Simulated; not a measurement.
# Rh2Tm2Cu2, a composed functional: a self-consistent calculation at fixed positions

Program: an electronic-structure code (development build), plane waves with its own PAW datasets. The cell is a known structure type with other elements put in, then strained and with its atoms displaced. It was generated, and needn't be a real material.

## Input

Lengths are in Å, energies in eV and positions fractional. Keys for the starting density, mixing and convergence are left out.

```yaml
crystal:
  lattice:
    - [4.02216, 0.034472, -0.002494]
    - [-1.981227, 3.460864, -0.005637]
    - [-0.004326, -0.013791, 6.960425]
  atoms:
    - { symbol: Rh, position: [0.330507, 0.662339, 0.749814] }
    - { symbol: Rh, position: [0.685392, 0.338612, 0.255665] }
    - { symbol: Tm, position: [0.00792, 0.009525, 0.005757] }
    - { symbol: Tm, position: [0.998118, 0.003556, 0.498648] }
    - { symbol: Cu, position: [0.327016, 0.658597, 0.254976] }
    - { symbol: Cu, position: [0.669007, 0.324587, 0.755589] }
kpoints:
  mp_grid: { grid: [5, 5, 3], shift: [0.5, 0.0, 0.0] }
magnetization:
  spin_polarized: false
scf:
  occupations: { method: gaussian, width: 0.0344 }
  lower_state_search: standard
hamiltonian:
  pseudopotentials: { kind: paw }
  xc: { exchange: r2scan, correlation: pbesol }
basis:
  ecutwfc: 500
```

## Result

- Free energy: -51985.8656 eV per cell, -8664.3109 eV per atom (its zero depends on the PAW datasets)
- Energy extrapolated to zero smearing: -51985.8485 eV per cell
- Valence electrons: 118
- k-points at the start of the run: 38
- Spin: not polarised

Electrons near each atom are the smooth valence density's integral over a sphere (radii in Å: Rh 1.40, Tm 1.40, Cu 1.40). The spheres may overlap, only waves up to 11 Å⁻¹ are summed, and the values aren't ionic charges.

| Atom | Electrons |
|---|---|
| Rh 1 | 16.57 |
| Rh 2 | 16.62 |
| Tm 3 | 20.94 |
| Tm 4 | 20.97 |
| Cu 5 | 19.11 |
| Cu 6 | 19.07 |

Long-wave Fourier components of the smooth valence density, as its integral over the cell times exp(-iG·r), in electrons:

| h k l | d, Å | Re | Im |
|---|---|---|---|
| 0 0 1 | 6.960 | -0.52 | -0.94 |
| 1 0 0 | 3.508 | 8.78 | -0.30 |
| 0 0 2 | 3.480 | -20.9 | 1.95 |
| 0 1 0 | 3.478 | 5.97 | -2.18 |
| 1 -1 0 | 3.456 | 4.99 | 2.01 |
| 1 0 -1 | 3.136 | 6.20 | 1.58 |
| 1 0 1 | 3.129 | -6.02 | -2.54 |
| 0 1 -1 | 3.116 | -6.52 | -1.83 |
| 0 1 1 | 3.106 | 6.93 | -0.43 |
| 1 -1 1 | 3.097 | 6.60 | -1.76 |
| 1 -1 -1 | 3.094 | -6.28 | -0.06 |
| 1 0 -2 | 2.474 | 48.8 | 1.10 |
| 1 0 2 | 2.467 | 47.2 | -2.57 |
| 0 1 -2 | 2.465 | 49.4 | 1.45 |

This state isn't known to be the ground state.
